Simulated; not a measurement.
# KMgF3O4H8, PBE: a self-consistent calculation at fixed positions

Program: an electronic-structure code (development build), plane waves with its own PAW datasets. The cell is a stack of two films. It was generated, and needn't be a real material.

## Input

Lengths are in Å, energies in eV and positions fractional. Keys for the starting density, mixing and convergence are left out.

```yaml
crystal:
  lattice:
    - [5.058578, 0.026432, 0.024361]
    - [-0.064757, -4.284535, -0.017912]
    - [0.031177, 0.027076, 6.386133]
  atoms:
    - { symbol: K, position: [0.663147, 0.362238, 0.347562] }
    - { symbol: Mg, position: [0.15636, 0.854915, 0.337038] }
    - { symbol: F, position: [0.159474, 0.361826, 0.346328] }
    - { symbol: F, position: [0.407689, 0.864872, 0.103549] }
    - { symbol: F, position: [0.910376, 0.868026, 0.11641] }
    - { symbol: O, position: [0.027876, 0.723647, 0.666467] }
    - { symbol: O, position: [0.036707, 0.227397, 0.899452] }
    - { symbol: O, position: [0.553646, 0.704442, 0.903157] }
    - { symbol: O, position: [0.56075, 0.189983, 0.673351] }
    - { symbol: H, position: [0.216089, 0.718422, 0.58594] }
    - { symbol: H, position: [0.032726, 0.048506, 0.821379] }
    - { symbol: H, position: [0.038067, 0.543152, 0.760365] }
    - { symbol: H, position: [0.708922, 0.725189, 0.531989] }
    - { symbol: H, position: [0.882559, 0.204783, 0.528132] }
    - { symbol: H, position: [0.385212, 0.197808, 0.593451] }
    - { symbol: H, position: [0.559007, 0.866839, 0.81793] }
    - { symbol: H, position: [0.555953, 0.38767, 0.758493] }
kpoints:
  mp_grid: { grid: [4, 4, 3], shift: [0.5, 0.0, 0.5] }
magnetization:
  spin_polarized: false
scf:
  occupations: { method: fermi_dirac }
  lower_state_search: "off"
hamiltonian:
  pseudopotentials: { kind: paw }
  xc: pbe
basis:
  ecutwfc: 420
```

## Result

- Free energy: -8273.0239 eV per cell, -486.6485 eV per atom (its zero depends on the PAW datasets)
- Energy extrapolated to zero smearing: -8272.9584 eV per cell
- Valence electrons: 72
- k-points at the start of the run: 24
- Spin: not polarised

Electrons near each atom are the smooth valence density's integral over a sphere (radii in Å: K 1.40, Mg 1.40, F 0.96, O 0.95, H 0.66). The spheres may overlap, only waves up to 11 Å⁻¹ are summed, and the values aren't ionic charges.

| Atom | Electrons |
|---|---|
| K 1 | 8.16 |
| Mg 2 | 9.58 |
| F 3 | 6.70 |
| F 4 | 6.65 |
| F 5 | 6.68 |
| O 6 | 5.89 |
| O 7 | 5.71 |
| O 8 | 5.74 |
| O 9 | 5.94 |
| H 10 | 0.87 |
| H 11 | 1.24 |
| H 12 | 1.01 |
| H 13 | 0.54 |
| H 14 | 0.50 |
| H 15 | 0.93 |
| H 16 | 1.31 |
| H 17 | 0.97 |

Long-wave Fourier components of the smooth valence density, as its integral over the cell times exp(-iG·r), in electrons:

| h k l | d, Å | Re | Im |
|---|---|---|---|
| 0 0 1 | 6.386 | -0.90 | -6.97 |
| 1 0 0 | 5.057 | 5.34 | -4.43 |
| 0 1 0 | 4.284 | 5.42 | 6.01 |
| 1 0 1 | 3.983 | -8.74 | -1.31 |
| 1 0 -1 | 3.946 | 3.67 | 6.64 |
| 0 1 -1 | 3.571 | 3.77 | 10.5 |
| 0 1 1 | 3.544 | 10.7 | 5.94 |
| 1 -1 0 | 3.302 | -2.39 | -6.10 |
| 1 1 0 | 3.237 | 6.56 | -0.50 |
| 0 0 2 | 3.193 | -7.12 | 6.05 |
| 1 -1 1 | 2.948 | 3.21 | 12.8 |
| 1 -1 -1 | 2.918 | 9.76 | 13.0 |
| 1 1 -1 | 2.887 | -1.01 | -5.22 |
| 1 1 1 | 2.887 | -6.48 | -17.1 |

This state isn't known to be the ground state.
